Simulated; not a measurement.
# F2S2Ho2Sb2Ni6, PBEsol: a self-consistent calculation at fixed positions

Program: an electronic-structure code (development build), plane waves with its own PAW datasets. The cell is a stack of two films. It was generated, and needn't be a real material.

## Input

Lengths are in Å, energies in eV and positions fractional. Keys for the starting density, mixing and convergence are left out.

```yaml
crystal:
  lattice:
    - [4.07445, -0.027173, -0.082881]
    - [0.039884, -6.013328, 0.074208]
    - [-0.17749, -0.108269, 9.066003]
  atoms:
    - { symbol: F, position: [0.685389, 0.744558, 0.326002] }
    - { symbol: F, position: [0.177846, 0.743722, 0.11343] }
    - { symbol: S, position: [0.186537, 0.372433, 0.307446] }
    - { symbol: S, position: [0.72687, 0.113427, 0.105101] }
    - { symbol: Ho, position: [0.194859, 0.956909, 0.318018] }
    - { symbol: Ho, position: [0.691999, 0.523281, 0.104276] }
    - { symbol: Sb, position: [0.326368, 0.579125, 0.811347] }
    - { symbol: Sb, position: [0.702613, 0.088689, 0.590627] }
    - { symbol: Ni, position: [0.847946, 0.347087, 0.817094] }
    - { symbol: Ni, position: [0.83784, 0.833378, 0.816516] }
    - { symbol: Ni, position: [0.153296, 0.826199, 0.590744] }
    - { symbol: Ni, position: [0.176391, 0.319094, 0.582422] }
    - { symbol: Ni, position: [0.689351, 0.569997, 0.58615] }
    - { symbol: Ni, position: [0.325251, 0.071709, 0.814371] }
kpoints:
  mp_grid: { grid: [5, 3, 2], shift: [0.0, 0.5, 0.5] }
magnetization:
  spin_polarized: false
scf:
  occupations: { method: gaussian, width: 0.1031 }
  lower_state_search: "off"
hamiltonian:
  pseudopotentials: { kind: paw }
  xc: pbesol
basis:
  ecutwfc: 420
```

## Result

- Free energy: -73433.5481 eV per cell, -5245.2534 eV per atom (its zero depends on the PAW datasets)
- Energy extrapolated to zero smearing: -73433.3220 eV per cell
- Valence electrons: 206
- k-points at the start of the run: 15
- Spin: not polarised

Electrons near each atom are the smooth valence density's integral over a sphere (radii in Å: F 0.96, S 1.32, Ho 1.40, Sb 1.40, Ni 1.38). The spheres may overlap, only waves up to 11 Å⁻¹ are summed, and the values aren't ionic charges.

| Atom | Electrons |
|---|---|
| F 1 | 6.68 |
| F 2 | 6.70 |
| S 3 | 5.31 |
| S 4 | 5.25 |
| Ho 5 | 19.07 |
| Ho 6 | 19.02 |
| Sb 7 | 13.46 |
| Sb 8 | 13.43 |
| Ni 9 | 17.81 |
| Ni 10 | 17.74 |
| Ni 11 | 17.91 |
| Ni 12 | 17.85 |
| Ni 13 | 17.55 |
| Ni 14 | 17.53 |

Long-wave Fourier components of the smooth valence density, as its integral over the cell times exp(-iG·r), in electrons:

| h k l | d, Å | Re | Im |
|---|---|---|---|
| 0 0 1 | 9.058 | -18.2 | 46.1 |
| 0 1 0 | 6.012 | -1.65 | 13.6 |
| 0 1 1 | 5.067 | -1.56 | -1.88 |
| 0 1 -1 | 4.953 | -22.7 | 2.99 |
| 0 0 2 | 4.529 | -25.0 | -15.4 |
| 1 0 0 | 4.072 | 12.5 | 0.84 |
| 1 0 -1 | 3.771 | -2.58 | 12.3 |
| 0 1 2 | 3.661 | -14.6 | 23.5 |
| 1 0 1 | 3.659 | -12.9 | 23.5 |
| 0 1 -2 | 3.575 | -17.3 | -30.5 |
| 1 1 0 | 3.393 | 6.53 | -29.9 |
| 1 -1 0 | 3.349 | 12.2 | -32.5 |
| 1 1 -1 | 3.198 | 15.8 | 9.92 |
| 1 -1 -1 | 3.191 | 0.23 | 0.08 |

This state isn't known to be the ground state.
